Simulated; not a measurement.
# HfSi, a composed functional: a self-consistent calculation at fixed positions

Program: an electronic-structure code (development build), plane waves with its own PAW datasets. The cell is a known structure type with other elements put in, then strained and with its atoms displaced. It was generated, and needn't be a real material.

## Input

Lengths are in Å, energies in eV and positions fractional. Keys for the starting density, mixing and convergence are left out.

```yaml
crystal:
  lattice:
    - [-0.029602, 2.632723, 2.624233]
    - [2.500977, 0.111226, 2.483405]
    - [2.607069, 2.597986, 0.005134]
  atoms:
    - { symbol: Hf, position: [0.39593, 0.489366, 0.490518] }
    - { symbol: Si, position: [0.014556, 0.01826, 0.023904] }
kpoints:
  mp_grid: { grid: [6, 6, 6], shift: [0.5, 0.0, 0.0] }
magnetization:
  spin_polarized: false
scf:
  occupations: { method: gaussian, width: 0.0324 }
  lower_state_search: "off"
hamiltonian:
  pseudopotentials: { kind: paw }
  xc: { exchange: { rpbe: 0.52, rpw86: 0.48 }, correlation: pbe }
basis:
  ecutwfc: 420
```

## Result

- Free energy: -16403.2891 eV per cell, -8201.6446 eV per atom (its zero depends on the PAW datasets)
- Energy extrapolated to zero smearing: -16403.2890 eV per cell
- Valence electrons: 30
- k-points at the start of the run: 108
- Spin: not polarised

Electrons near each atom are the smooth valence density's integral over a sphere (radii in Å: Hf 1.40, Si 1.40). The spheres may overlap, only waves up to 11 Å⁻¹ are summed, and the values aren't ionic charges.

| Atom | Electrons |
|---|---|
| Hf 1 | 24.56 |
| Si 2 | 4.37 |

Long-wave Fourier components of the smooth valence density, as its integral over the cell times exp(-iG·r), in electrons:

| h k l | d, Å | Re | Im |
|---|---|---|---|
| 1 0 0 | 3.034 | -12.7 | -10.8 |
| 1 1 1 | 2.987 | -11.3 | -12.7 |
| 0 0 1 | 2.978 | -16.2 | -1.21 |
| 0 1 0 | 2.818 | -15.7 | -1.23 |
| 0 1 1 | 2.565 | 16.1 | 1.77 |
| 1 0 1 | 2.556 | 12.3 | 9.88 |
| 1 1 0 | 2.545 | 12.2 | 9.96 |
| 2 1 1 | 1.858 | 1.48 | 10.9 |
| 1 0 -1 | 1.858 | 9.05 | 6.14 |
| 1 1 2 | 1.840 | 7.22 | 8.13 |
| 1 -1 0 | 1.782 | 8.56 | 5.75 |
| 1 2 1 | 1.760 | 6.71 | 7.72 |
| 0 1 -1 | 1.753 | 9.94 | 0.07 |
| 2 1 0 | 1.581 | -1.93 | -8.46 |

This state isn't known to be the ground state.
